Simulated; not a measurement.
# Pr2Cr2O8, revPBE: a self-consistent calculation at fixed positions

Program: an electronic-structure code (development build), plane waves with its own PAW datasets. The cell matches entry 1008133 of the Crystallography Open Database, at 0.975 times its volume per atom.

## Input

Lengths are in Å, energies in eV and positions fractional. Keys for the starting density, mixing and convergence are left out.

```yaml
crystal:
  lattice:
    - [-3.641569, 3.641569, 3.187364]
    - [3.641569, -3.641569, 3.187364]
    - [3.641569, 3.641569, -3.187364]
  atoms:
    - { symbol: Pr, position: [0.0, 0.0, 0.0] }
    - { symbol: Pr, position: [0.75, 0.25, 0.5] }
    - { symbol: Cr, position: [0.5, 0.5, 0.0] }
    - { symbol: Cr, position: [0.25, 0.75, 0.5] }
    - { symbol: O, position: [0.514, 0.332, 0.182] }
    - { symbol: O, position: [0.082, 0.4, 0.318] }
    - { symbol: O, position: [0.15, 0.332, 0.818] }
    - { symbol: O, position: [0.082, 0.764, 0.682] }
    - { symbol: O, position: [0.236, 0.918, 0.318] }
    - { symbol: O, position: [0.668, 0.486, 0.818] }
    - { symbol: O, position: [0.6, 0.918, 0.682] }
    - { symbol: O, position: [0.668, 0.85, 0.182] }
kpoints:
  mp_grid: { grid: [4, 4, 4], shift: [0.0, 0.0, 0.0] }
magnetization:
  spin_polarized: false
scf:
  occupations: { method: fermi_dirac, width: 0.0385 }
  lower_state_search: "off"
hamiltonian:
  pseudopotentials: { kind: paw }
  xc: revpbe
basis:
  ecutwfc: 420
```

## Result

- Free energy: -25205.0943 eV per cell, -2100.4245 eV per atom (its zero depends on the PAW datasets)
- Energy extrapolated to zero smearing: -25205.0314 eV per cell
- Valence electrons: 102
- k-points at the start of the run: 13
- Spin: not polarised

Electrons near each atom are the smooth valence density's integral over a sphere (radii in Å: Pr 1.40, Cr 1.40, O 0.95). The spheres may overlap, only waves up to 11 Å⁻¹ are summed, and the values aren't ionic charges.

| Atom | Electrons |
|---|---|
| Pr 1 | 10.42 |
| Pr 2 | 10.42 |
| Cr 3 | 16.06 |
| Cr 4 | 16.06 |
| O 5 | 5.72 |
| O 6 | 5.72 |
| O 7 | 5.72 |
| O 8 | 5.72 |
| O 9 | 5.72 |
| O 10 | 5.72 |
| O 11 | 5.72 |
| O 12 | 5.72 |

Long-wave Fourier components of the smooth valence density, as its integral over the cell times exp(-iG·r), in electrons:

| h k l | d, Å | Re | Im |
|---|---|---|---|
| 1 0 -1 | 4.797 | -4.64 | 4.64 |
| 0 1 0 | 4.797 | -4.64 | 4.64 |
| 0 1 -1 | 4.797 | -4.64 | -4.64 |
| 1 0 0 | 4.797 | -4.64 | -4.64 |
| 1 -1 -1 | 3.642 | 41.4 | 0.00 |
| 1 -1 1 | 3.642 | 41.4 | 0.00 |
| 2 -1 0 | 2.900 | -10.8 | 10.8 |
| 2 -1 -1 | 2.900 | -10.8 | -10.8 |
| 0 1 1 | 2.900 | -10.8 | -10.8 |
| 0 1 -2 | 2.900 | -10.8 | 10.8 |
| 1 0 1 | 2.900 | -10.8 | 10.8 |
| 1 0 -2 | 2.900 | -10.8 | -10.8 |
| 1 -2 0 | 2.900 | -10.8 | 10.8 |
| 1 -2 1 | 2.900 | -10.8 | -10.8 |

This state isn't known to be the ground state.
